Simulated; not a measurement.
# Ge2Tm2Ni2, PBE: a self-consistent calculation at fixed positions

Program: an electronic-structure code (development build), plane waves with its own PAW datasets. The cell is a known structure type with other elements put in, at an estimated volume. It was generated, and needn't be a real material.

## Input

Lengths are in Å, energies in eV and positions fractional. Keys for the starting density, mixing and convergence are left out.

```yaml
crystal:
  lattice:
    - [2.03170701, 3.51901832, 0.0]
    - [-2.03170701, 3.51901832, 0.0]
    - [0.0, 0.0, 7.47069317]
  atoms:
    - { symbol: Ge, position: [0.3333, 0.3334, 0.25] }
    - { symbol: Ge, position: [0.6666, 0.6667, 0.75] }
    - { symbol: Tm, position: [0.0, 0.0, 0.0] }
    - { symbol: Tm, position: [0.0, 0.0, 0.5] }
    - { symbol: Ni, position: [0.3333, 0.3334, 0.75] }
    - { symbol: Ni, position: [0.6666, 0.6667, 0.25] }
kpoints:
  mp_grid: { grid: [5, 5, 3], shift: [0.0, 0.0, 0.0] }
magnetization:
  spin_polarized: true
scf:
  occupations: { method: fermi_dirac }
hamiltonian:
  pseudopotentials: { kind: paw }
  xc: pbe
basis:
  ecutwfc: 420
```

## Result

- Free energy: -46096.5918 eV per cell, -7682.7653 eV per atom (its zero depends on the PAW datasets)
- Energy extrapolated to zero smearing: -46096.3591 eV per cell
- Valence electrons: 110
- k-points at the start of the run: 38 (the crystal's symmetry wasn't imposed)
- Spin: collinear
- Total spin moment of the cell: about 0.0 μB

Electrons near each atom are the smooth valence density's integral over a sphere (radii in Å: Ge 1.40, Tm 1.40, Ni 1.38). The spheres may overlap, only waves up to 11 Å⁻¹ are summed, and the values aren't ionic charges. The spin moments are the program's own, from other spheres that don't overlap.

| Atom | Electrons | Spin moment, μB |
|---|---|---|
| Ge 1 | 13.26 | 0.00 |
| Ge 2 | 13.26 | 0.00 |
| Tm 3 | 20.87 | -1.43 |
| Tm 4 | 20.87 | 1.43 |
| Ni 5 | 17.84 | 0.00 |
| Ni 6 | 17.84 | 0.00 |

Long-wave Fourier components of the smooth valence density, as the integral over the cell of the density times exp(-iG·r), in electrons:

| h k l | d, Å | Re | Im |
|---|---|---|---|
| 0 0 2 | 3.735 | -16.4 | 0.00 |
| 1 0 0 | 3.519 | 9.06 | -0.01 |
| 0 1 0 | 3.519 | 9.06 | 0.01 |
| 1 1 0 | 3.519 | 9.07 | 0.00 |
| 1 0 1 | 3.183 | 6.92 | 0.00 |
| 1 0 -1 | 3.183 | -6.92 | 0.00 |
| 0 1 1 | 3.183 | 6.92 | 0.00 |
| 0 1 -1 | 3.183 | -6.92 | 0.00 |
| 1 1 1 | 3.183 | -6.92 | 0.00 |
| 1 1 -1 | 3.183 | 6.92 | 0.00 |
| 1 0 2 | 2.561 | 49.7 | 0.01 |
| 1 0 -2 | 2.561 | 49.7 | 0.01 |
| 0 1 2 | 2.561 | 49.7 | -0.01 |
| 0 1 -2 | 2.561 | 49.7 | -0.01 |

This state isn't known to be the ground state. An open f shell has many self-consistent states, and a run often ends in a higher one.
